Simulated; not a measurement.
# Fe2Li2As2, r2SCAN: a self-consistent calculation at fixed positions

Program: an electronic-structure code (development build), plane waves with its own PAW datasets. The cell is a known structure type with other elements put in, then strained and with its atoms displaced. It was generated, and needn't be a real material.

## Input

Lengths are in Å, energies in eV and positions fractional. Keys for the starting density, mixing and convergence are left out.

```yaml
crystal:
  lattice:
    - [3.898783, 0.072084, -0.02568]
    - [0.072084, 3.968918, 0.08457]
    - [-0.041905, 0.138003, 6.209849]
  atoms:
    - { symbol: Fe, position: [0.082563, 0.040372, 0.993624] }
    - { symbol: Fe, position: [0.443272, 0.532778, 0.019602] }
    - { symbol: Li, position: [0.522556, 0.03528, 0.794638] }
    - { symbol: Li, position: [0.139396, 0.465315, 0.309937] }
    - { symbol: As, position: [0.529923, 0.008492, 0.208132] }
    - { symbol: As, position: [0.014049, 0.494876, 0.763718] }
kpoints:
  mp_grid: { grid: [5, 5, 3], shift: [0.0, 0.5, 0.5] }
magnetization:
  spin_polarized: false
scf:
  occupations: { method: fermi_dirac, width: 0.0336 }
  lower_state_search: "off"
hamiltonian:
  pseudopotentials: { kind: paw }
  xc: r2scan
basis:
  ecutwfc: 500
```

## Result

- Free energy: -19110.5987 eV per cell, -3185.0998 eV per atom (its zero depends on the PAW datasets)
- Energy extrapolated to zero smearing: -19110.5925 eV per cell
- Valence electrons: 68
- k-points at the start of the run: 38
- Spin: not polarised

Electrons near each atom are the smooth valence density's integral over a sphere (radii in Å: Fe 1.40, Li 1.40, As 1.40). The spheres may overlap, only waves up to 11 Å⁻¹ are summed, and the values aren't ionic charges.

| Atom | Electrons |
|---|---|
| Fe 1 | 16.26 |
| Fe 2 | 16.19 |
| Li 3 | 3.33 |
| Li 4 | 2.94 |
| As 5 | 14.52 |
| As 6 | 14.27 |

Long-wave Fourier components of the smooth valence density, as its integral over the cell times exp(-iG·r), in electrons:

| h k l | d, Å | Re | Im |
|---|---|---|---|
| 0 0 1 | 6.205 | 33.7 | -0.71 |
| 0 1 0 | 3.964 | -0.13 | -2.55 |
| 1 0 0 | 3.897 | -1.51 | -11.3 |
| 0 1 1 | 3.409 | 3.33 | -16.5 |
| 1 0 -1 | 3.322 | -4.56 | -28.9 |
| 1 0 1 | 3.279 | -2.70 | 10.3 |
| 0 1 -1 | 3.276 | 2.82 | 14.6 |
| 0 0 2 | 3.103 | 0.96 | -3.00 |
| 1 1 0 | 2.832 | -3.26 | -1.54 |
| 1 -1 0 | 2.729 | -1.61 | 6.77 |
| 1 1 1 | 2.597 | 17.2 | -7.11 |
| 1 1 -1 | 2.556 | 12.0 | -3.58 |
| 1 -1 -1 | 2.536 | 12.9 | 4.46 |
| 0 1 2 | 2.497 | 2.06 | -2.08 |

This state isn't known to be the ground state.
